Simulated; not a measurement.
# O10Sr2CsTa3, r2SCAN: a self-consistent calculation at fixed positions

Program: an electronic-structure code (development build), plane waves with its own PAW datasets. The cell is strained, with displaced atoms. It was generated, and needn't be a real material.

## Input

Lengths are in Å, energies in eV and positions fractional. Keys for the starting density, mixing and convergence are left out.

```yaml
crystal:
  lattice:
    - [3.90718176, -0.00606073, -0.00777985]
    - [-0.00606073, 3.92312551, 0.00338915]
    - [-0.03099948, 0.01350435, 15.62977369]
  atoms:
    - { symbol: O, position: [0.99685739, 0.51291771, 0.25892564] }
    - { symbol: O, position: [0.49351362, 0.00121107, 0.25082462] }
    - { symbol: O, position: [0.03981899, 0.49279422, 0.73856064] }
    - { symbol: O, position: [0.51559449, 0.01096078, 0.74695261] }
    - { symbol: Sr, position: [0.52367651, 0.51130532, 0.1554607] }
    - { symbol: Sr, position: [0.50643296, 0.49969432, 0.84627789] }
    - { symbol: O, position: [0.03294041, 0.97030841, 0.39577923] }
    - { symbol: O, position: [0.03349253, 0.01925218, 0.5990252] }
    - { symbol: Cs, position: [0.51916121, 0.48059809, 0.4981335] }
    - { symbol: Ta, position: [0.9956619, 0.99302109, 0.2866761] }
    - { symbol: Ta, position: [0.02483195, 0.03962447, 0.72189881] }
    - { symbol: O, position: [0.97817084, 0.99761555, 0.12170674] }
    - { symbol: O, position: [0.99565198, 0.98634033, 0.87334532] }
    - { symbol: O, position: [0.01817444, 0.50278092, 0.99652115] }
    - { symbol: O, position: [0.49028416, 0.01997368, 0.00348199] }
    - { symbol: Ta, position: [0.02791601, 0.02546109, 0.00637633] }
kpoints:
  mp_grid: { grid: [5, 5, 2], shift: [0.5, 0.5, 0.5] }
magnetization:
  spin_polarized: false
scf:
  occupations: { method: fermi_dirac }
  lower_state_search: "off"
hamiltonian:
  pseudopotentials: { kind: paw }
  xc: r2scan
basis:
  ecutwfc: 500
```

## Result

- Free energy: -48338.3050 eV per cell, -3021.1441 eV per atom (its zero depends on the PAW datasets)
- Energy extrapolated to zero smearing: -48338.3050 eV per cell
- Valence electrons: 128
- k-points at the start of the run: 25
- Spin: not polarised

Electrons near each atom are the smooth valence density's integral over a sphere (radii in Å: O 0.95, Sr 1.40, Cs 1.40, Ta 1.40). The spheres may overlap, only waves up to 11 Å⁻¹ are summed, and the values aren't ionic charges.

| Atom | Electrons |
|---|---|
| O 1 | 5.84 |
| O 2 | 5.83 |
| O 3 | 5.90 |
| O 4 | 5.86 |
| Sr 5 | 8.10 |
| Sr 6 | 8.08 |
| O 7 | 5.82 |
| O 8 | 5.65 |
| Cs 9 | 6.69 |
| Ta 10 | 12.16 |
| Ta 11 | 11.95 |
| O 12 | 5.85 |
| O 13 | 5.72 |
| O 14 | 5.85 |
| O 15 | 5.89 |
| Ta 16 | 12.43 |

Long-wave Fourier components of the smooth valence density, as the integral over the cell of the density times exp(-iG·r), in electrons:

| h k l | d, Å | Re | Im |
|---|---|---|---|
| 0 0 1 | 15.630 | 19.7 | -0.48 |
| 0 0 2 | 7.815 | -16.2 | 0.17 |
| 0 0 3 | 5.210 | 10.2 | -2.03 |
| 0 1 0 | 3.923 | 28.4 | -3.04 |
| 0 0 4 | 3.907 | 26.4 | -2.77 |
| 1 0 0 | 3.907 | 28.2 | -3.93 |
| 0 1 1 | 3.807 | 6.36 | -1.29 |
| 0 1 -1 | 3.804 | -2.17 | -0.13 |
| 1 0 -1 | 3.794 | -1.89 | 0.51 |
| 1 0 1 | 3.787 | 4.02 | 0.21 |
| 0 1 2 | 3.509 | -5.65 | -1.03 |
| 0 1 -2 | 3.504 | -0.76 | -0.31 |
| 1 0 -2 | 3.500 | -3.37 | -1.47 |
| 1 0 2 | 3.489 | -2.69 | -0.38 |

This state isn't known to be the ground state.
